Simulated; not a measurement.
# NdRh2Ge2, a composed functional: a self-consistent calculation at fixed positions

Program: an electronic-structure code (development build), plane waves with its own PAW datasets. The cell matches entry 1526433 of the Crystallography Open Database, at 0.981 times its volume per atom.

## Input

Lengths are in Å, energies in eV and positions fractional. Keys for the starting density, mixing and convergence are left out.

```yaml
crystal:
  lattice:
    - [-2.06324067, 2.06324067, 5.14841393]
    - [2.06324067, -2.06324067, 5.14841393]
    - [2.06324067, 2.06324067, -5.14841393]
  atoms:
    - { symbol: Nd, position: [0.0, 0.0, 0.0], spin: 3.0 }
    - { symbol: Rh, position: [0.75, 0.25, 0.5], spin: 1.0 }
    - { symbol: Rh, position: [0.25, 0.75, 0.5], spin: 1.0 }
    - { symbol: Ge, position: [0.3755, 0.3755, 0.0], spin: 0.0 }
    - { symbol: Ge, position: [0.6245, 0.6245, 0.0], spin: 0.0 }
kpoints:
  mp_grid: { grid: [5, 5, 6], shift: [0.0, 0.0, 0.0] }
magnetization:
  spin_polarized: true
scf:
  occupations: { method: fermi_dirac, width: 0.041 }
  lower_state_search: "off"
hamiltonian:
  pseudopotentials: { kind: paw }
  xc:
    exchange: { pbe: { weight: 1.0, kappa: 0.625, mu: 0.2228 } }
    correlation: { pbe: 1.0 }
basis:
  ecutwfc: 420
```

## Result

- Free energy: -28722.1884 eV per cell, -5744.4377 eV per atom (its zero depends on the PAW datasets)
- Energy extrapolated to zero smearing: -28722.1790 eV per cell
- Valence electrons: 76
- k-points at the start of the run: 48
- Spin: collinear
- Total spin moment of the cell: about 3.4 μB

Electrons near each atom are the smooth valence density's integral over a sphere (radii in Å: Nd 1.40, Rh 1.40, Ge 1.40). The spheres may overlap, only waves up to 11 Å⁻¹ are summed, and the values aren't ionic charges. The spin moments are the program's own, from other spheres that don't overlap.

| Atom | Electrons | Spin moment, μB |
|---|---|---|
| Nd 1 | 11.67 | 3.26 |
| Rh 2 | 16.50 | 0.00 |
| Rh 3 | 16.50 | 0.00 |
| Ge 4 | 13.47 | 0.00 |
| Ge 5 | 13.47 | 0.00 |

Long-wave Fourier components of the smooth valence density, as its integral over the cell times exp(-iG·r), in electrons:

| h k l | d, Å | Re | Im |
|---|---|---|---|
| 1 1 -1 | 5.148 | -18.2 | 0.00 |
| 0 1 0 | 3.830 | -6.98 | 0.00 |
| 0 1 -1 | 3.830 | -6.98 | 0.00 |
| 1 0 0 | 3.830 | -6.98 | 0.00 |
| 1 0 -1 | 3.830 | -6.98 | 0.00 |
| 0 0 1 | 2.918 | 4.39 | 0.00 |
| 1 -1 0 | 2.918 | 4.38 | 0.00 |
| 2 1 -2 | 2.639 | 18.0 | 0.00 |
| 1 2 -2 | 2.639 | 18.0 | 0.00 |
| 1 2 -1 | 2.639 | 18.0 | 0.00 |
| 2 1 -1 | 2.639 | 18.0 | 0.00 |
| 2 2 -2 | 2.574 | 5.98 | 0.00 |
| 0 2 -1 | 2.538 | 23.5 | 0.00 |
| 1 1 -2 | 2.538 | 23.5 | 0.00 |

This state isn't known to be the ground state. An open f shell has many self-consistent states, and a run often ends in a higher one.
